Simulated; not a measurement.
# HgTaO3, r2SCAN with spin-orbit coupling: a self-consistent calculation at fixed positions

Program: an electronic-structure code (development build), plane waves with its own PAW datasets. The cell is a known structure type with other elements put in, at an estimated volume. It was generated, and needn't be a real material.

## Input

Lengths are in Å, energies in eV and positions fractional. Keys for the starting density, mixing and convergence are left out.

```yaml
crystal:
  lattice:
    - [3.854505, 0.0, 0.0]
    - [0.0, 3.854505, 0.0]
    - [0.0, 0.0, 3.854505]
  atoms:
    - { symbol: Hg, position: [0.0, 0.0, 0.0] }
    - { symbol: Ta, position: [0.5, 0.5, 0.5] }
    - { symbol: O, position: [0.0, 0.5, 0.5] }
    - { symbol: O, position: [0.5, 0.0, 0.5] }
    - { symbol: O, position: [0.5, 0.5, 0.0] }
kpoints:
  mp_grid: { grid: [5, 5, 5], shift: [0.0, 0.0, 0.0] }
magnetization:
  noncollinear: true
  spin_orbit: true
scf:
  occupations: { method: fermi_dirac }
hamiltonian:
  pseudopotentials: { kind: paw_fr }
  xc: r2scan
basis:
  ecutwfc: 500
```

## Result

- Free energy: -25430.7230 eV per cell, -5086.1446 eV per atom (its zero depends on the PAW datasets)
- Energy extrapolated to zero smearing: -25430.7018 eV per cell
- Valence electrons: 51
- k-points at the start of the run: 10
- Spin: spinor wavefunctions, with every site's spin moment under 0.01 μB

Electrons near each atom are the smooth valence density's integral over a sphere (radii in Å: Hg 1.40, Ta 1.40, O 0.95). The spheres may overlap, only waves up to 11 Å⁻¹ are summed, and the values aren't ionic charges.

| Atom | Electrons |
|---|---|
| Hg 1 | 18.53 |
| Ta 2 | 12.36 |
| O 3 | 5.87 |
| O 4 | 5.87 |
| O 5 | 5.87 |

Long-wave Fourier components of the smooth valence density, as its integral over the cell times exp(-iG·r), in electrons:

| h k l | d, Å | Re | Im |
|---|---|---|---|
| 0 0 1 | 3.854 | 1.64 | 0.00 |
| 0 1 0 | 3.854 | 1.64 | 0.00 |
| 1 0 0 | 3.854 | 1.64 | 0.00 |
| 0 1 1 | 2.725 | 13.0 | 0.00 |
| 0 1 -1 | 2.725 | 13.0 | 0.00 |
| 1 0 1 | 2.725 | 13.0 | 0.00 |
| 1 0 -1 | 2.725 | 13.0 | 0.00 |
| 1 1 0 | 2.725 | 13.0 | 0.00 |
| 1 -1 0 | 2.725 | 13.0 | 0.00 |
| 1 1 1 | 2.225 | 15.4 | 0.00 |
| 1 1 -1 | 2.225 | 15.4 | 0.00 |
| 1 -1 1 | 2.225 | 15.4 | 0.00 |
| 1 -1 -1 | 2.225 | 15.4 | 0.00 |
| 0 0 2 | 1.927 | 19.4 | 0.00 |

This state isn't known to be the ground state.
